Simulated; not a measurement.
# PbC6Hg, r2SCAN with spin-orbit coupling: a self-consistent calculation at fixed positions

Program: an electronic-structure code (development build), plane waves with its own PAW datasets. The cell is a known structure type with other elements put in, at an estimated volume. It was generated, and needn't be a real material.

## Input

Lengths are in Å, energies in eV and positions fractional. Keys for the starting density, mixing and convergence are left out.

```yaml
crystal:
  lattice:
    - [2.544938, 4.407959, 0.0]
    - [-2.544938, 4.407959, 0.0]
    - [0.0, -2.938636, 4.60792]
  atoms:
    - { symbol: Pb, position: [0.5, 0.5, 0.5] }
    - { symbol: C, position: [0.239, 0.619, 0.76] }
    - { symbol: C, position: [0.902, 0.239, 0.76] }
    - { symbol: C, position: [0.619, 0.902, 0.76] }
    - { symbol: C, position: [0.761, 0.381, 0.24] }
    - { symbol: C, position: [0.098, 0.761, 0.24] }
    - { symbol: C, position: [0.381, 0.098, 0.24] }
    - { symbol: Hg, position: [0.0, 0.0, 0.0] }
kpoints:
  mp_grid: { grid: [4, 4, 4], shift: [0.0, 0.0, 0.5] }
magnetization:
  noncollinear: true
  spin_orbit: true
scf:
  occupations: { method: fermi_dirac }
hamiltonian:
  pseudopotentials: { kind: paw_fr }
  xc: r2scan
basis:
  ecutwfc: 500
```

## Result

- Free energy: -27161.8733 eV per cell, -3395.2342 eV per atom (its zero depends on the PAW datasets)
- Energy extrapolated to zero smearing: -27161.7928 eV per cell
- Valence electrons: 58
- k-points at the start of the run: 64 (the crystal's symmetry wasn't imposed)
- Spin: spinor wavefunctions, with every site's spin moment under 0.01 μB

Electrons near each atom are the smooth valence density's integral over a sphere (radii in Å: Pb 1.40, C 1.06, Hg 1.40). The spheres may overlap, only waves up to 11 Å⁻¹ are summed, and the values aren't ionic charges.

| Atom | Electrons |
|---|---|
| Pb 1 | 13.01 |
| C 2 | 3.57 |
| C 3 | 3.57 |
| C 4 | 3.57 |
| C 5 | 3.57 |
| C 6 | 3.57 |
| C 7 | 3.57 |
| Hg 8 | 20.27 |

Long-wave Fourier components of the smooth valence density, as its integral over the cell times exp(-iG·r), in electrons:

| h k l | d, Å | Re | Im |
|---|---|---|---|
| 0 0 1 | 4.608 | 6.72 | 0.00 |
| 0 1 0 | 4.200 | 6.34 | 0.00 |
| 1 0 0 | 4.200 | 6.34 | 0.00 |
| 1 1 -1 | 4.200 | 6.34 | 0.00 |
| 1 1 0 | 3.716 | 24.5 | 0.00 |
| 0 1 -1 | 3.716 | 24.5 | 0.00 |
| 1 0 -1 | 3.716 | 24.5 | 0.00 |
| 0 1 1 | 2.720 | 17.0 | 0.00 |
| 1 0 1 | 2.720 | 17.0 | 0.00 |
| 1 1 -2 | 2.720 | 17.0 | 0.00 |
| 1 -1 0 | 2.545 | 11.5 | 0.00 |
| 1 2 -1 | 2.545 | 11.5 | 0.00 |
| 2 1 -1 | 2.545 | 11.5 | 0.00 |
| 1 1 1 | 2.342 | 3.70 | 0.00 |

This state isn't known to be the ground state.
